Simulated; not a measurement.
# F8Li2Au2, PBE: a self-consistent calculation at fixed positions

Program: an electronic-structure code (development build), plane waves with its own PAW datasets. The cell is disordered. It was generated, and needn't be a real material.

## Input

Lengths are in Å, energies in eV and positions fractional. Keys for the starting density, mixing and convergence are left out.

```yaml
crystal:
  lattice:
    - [5.381324, 0.848408, -0.382326]
    - [-0.942854, 5.9421, 0.805341]
    - [0.794591, 0.6928, 4.967254]
  atoms:
    - { symbol: F, position: [0.504954, 0.244176, 0.966784] }
    - { symbol: F, position: [0.82916, 0.921935, 0.699295] }
    - { symbol: F, position: [0.886331, 0.380161, 0.216188] }
    - { symbol: F, position: [0.083213, 0.074562, 0.433864] }
    - { symbol: Li, position: [0.993211, 0.336831, 0.68718] }
    - { symbol: Li, position: [0.405425, 0.638029, 0.83921] }
    - { symbol: F, position: [0.784003, 0.127248, 0.109601] }
    - { symbol: F, position: [0.839166, 0.620551, 0.898028] }
    - { symbol: F, position: [0.183127, 0.128411, 0.068034] }
    - { symbol: F, position: [0.140454, 0.953009, 0.81726] }
    - { symbol: Au, position: [0.502484, 0.169379, 0.508612] }
    - { symbol: Au, position: [0.934423, 0.760343, 0.286415] }
kpoints:
  mp_grid: { grid: [4, 3, 4], shift: [0.5, 0.0, 0.5] }
magnetization:
  spin_polarized: false
scf:
  occupations: { method: gaussian, width: 0.1104 }
  lower_state_search: "off"
hamiltonian:
  pseudopotentials: { kind: paw }
  xc: pbe
basis:
  ecutwfc: 420
```

## Result

- Free energy: -33155.0279 eV per cell, -2762.9190 eV per atom (its zero depends on the PAW datasets)
- Energy extrapolated to zero smearing: -33154.9943 eV per cell
- Valence electrons: 100
- k-points at the start of the run: 24
- Spin: not polarised

Electrons near each atom are the smooth valence density's integral over a sphere (radii in Å: F 0.96, Li 1.40, Au 1.40). The spheres may overlap, only waves up to 11 Å⁻¹ are summed, and the values aren't ionic charges.

| Atom | Electrons |
|---|---|
| F 1 | 6.54 |
| F 2 | 6.56 |
| F 3 | 6.56 |
| F 4 | 6.56 |
| Li 5 | 2.43 |
| Li 6 | 2.23 |
| F 7 | 6.57 |
| F 8 | 6.57 |
| F 9 | 6.52 |
| F 10 | 6.59 |
| Au 11 | 17.48 |
| Au 12 | 17.49 |

Long-wave Fourier components of the smooth valence density, as its integral over the cell times exp(-iG·r), in electrons:

| h k l | d, Å | Re | Im |
|---|---|---|---|
| 0 1 0 | 5.890 | 24.1 | -12.2 |
| 1 0 0 | 5.426 | 17.9 | 13.5 |
| 0 0 1 | 4.899 | -0.49 | -8.84 |
| 0 1 1 | 4.314 | -9.36 | 5.50 |
| 1 -1 0 | 4.067 | 8.94 | -33.0 |
| 1 1 0 | 3.919 | -5.94 | 17.1 |
| 1 0 1 | 3.859 | 12.6 | -12.5 |
| 1 1 1 | 3.502 | 7.53 | -9.01 |
| 1 0 -1 | 3.448 | -0.44 | 15.0 |
| 0 1 -1 | 3.386 | -6.97 | -1.14 |
| 1 -1 -1 | 3.264 | 6.10 | -0.32 |
| 1 -1 1 | 3.010 | -2.87 | 5.99 |
| 0 2 0 | 2.945 | -13.1 | -16.2 |
| 0 2 1 | 2.846 | -2.04 | 13.0 |

This state isn't known to be the ground state.
